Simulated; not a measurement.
# Sn2P2O6H2, r2SCAN: a self-consistent calculation at fixed positions

Program: an electronic-structure code (development build), plane waves with its own PAW datasets. The cell is strained, with displaced atoms. It was generated, and needn't be a real material.

## Input

Lengths are in Å, energies in eV and positions fractional. Keys for the starting density, mixing and convergence are left out.

```yaml
crystal:
  lattice:
    - [4.541242, 0.042566, 3.993684]
    - [3.449502, -6.444816, -0.075479]
    - [2.426575, -0.003131, -4.093785]
  atoms:
    - { symbol: Sn, position: [0.76108, 0.271397, 0.827578] }
    - { symbol: Sn, position: [0.02781, 0.734313, 0.597248] }
    - { symbol: P, position: [0.35959, 0.282365, 0.256524] }
    - { symbol: P, position: [0.639645, 0.719104, 0.034212] }
    - { symbol: O, position: [0.596605, 0.162249, 0.180261] }
    - { symbol: O, position: [0.758436, 0.840314, 0.842568] }
    - { symbol: O, position: [0.151899, 0.432421, 0.967009] }
    - { symbol: O, position: [0.585086, 0.559891, 0.906718] }
    - { symbol: O, position: [0.407132, 0.389222, 0.485715] }
    - { symbol: O, position: [0.784581, 0.618287, 0.372625] }
    - { symbol: H, position: [0.272284, 0.144851, 0.375383] }
    - { symbol: H, position: [0.412692, 0.856262, 0.022124] }
kpoints:
  mp_grid: { grid: [4, 3, 4], shift: [0.0, 0.5, 0.5] }
magnetization:
  spin_polarized: false
scf:
  occupations: { method: fermi_dirac }
  lower_state_search: "off"
hamiltonian:
  pseudopotentials: { kind: paw }
  xc: r2scan
basis:
  ecutwfc: 500
```

## Result

- Free energy: -17042.7533 eV per cell, -1420.2294 eV per atom (its zero depends on the PAW datasets)
- Energy extrapolated to zero smearing: -17042.7533 eV per cell
- Valence electrons: 76
- k-points at the start of the run: 24
- Spin: not polarised

Electrons near each atom are the smooth valence density's integral over a sphere (radii in Å: Sn 1.40, P 1.39, O 0.95, H 0.66). The spheres may overlap, only waves up to 11 Å⁻¹ are summed, and the values aren't ionic charges.

| Atom | Electrons |
|---|---|
| Sn 1 | 12.06 |
| Sn 2 | 12.02 |
| P 3 | 8.65 |
| P 4 | 8.63 |
| O 5 | 5.88 |
| O 6 | 5.89 |
| O 7 | 5.92 |
| O 8 | 5.92 |
| O 9 | 5.92 |
| O 10 | 5.92 |
| H 11 | 0.84 |
| H 12 | 0.81 |

Long-wave Fourier components of the smooth valence density, as its integral over the cell times exp(-iG·r), in electrons:

| h k l | d, Å | Re | Im |
|---|---|---|---|
| 0 1 0 | 6.464 | -16.1 | -0.07 |
| 1 0 0 | 5.428 | -2.53 | 17.4 |
| 1 1 0 | 5.372 | -1.72 | 17.0 |
| 0 0 1 | 4.399 | 5.01 | 10.4 |
| 0 1 1 | 4.396 | -5.02 | -10.7 |
| 1 0 -1 | 4.058 | 0.06 | -0.52 |
| 1 -1 0 | 3.511 | 3.02 | -9.60 |
| 1 2 0 | 3.466 | 1.50 | -9.16 |
| 1 -1 -1 | 3.450 | -1.38 | 20.4 |
| 1 1 -1 | 3.424 | 0.80 | -20.2 |
| 1 1 1 | 3.383 | -0.15 | 0.03 |
| 0 2 0 | 3.232 | -16.8 | 0.94 |
| 0 1 -1 | 3.171 | 5.00 | -5.44 |
| 0 2 1 | 3.167 | -5.78 | -4.68 |

This state isn't known to be the ground state.
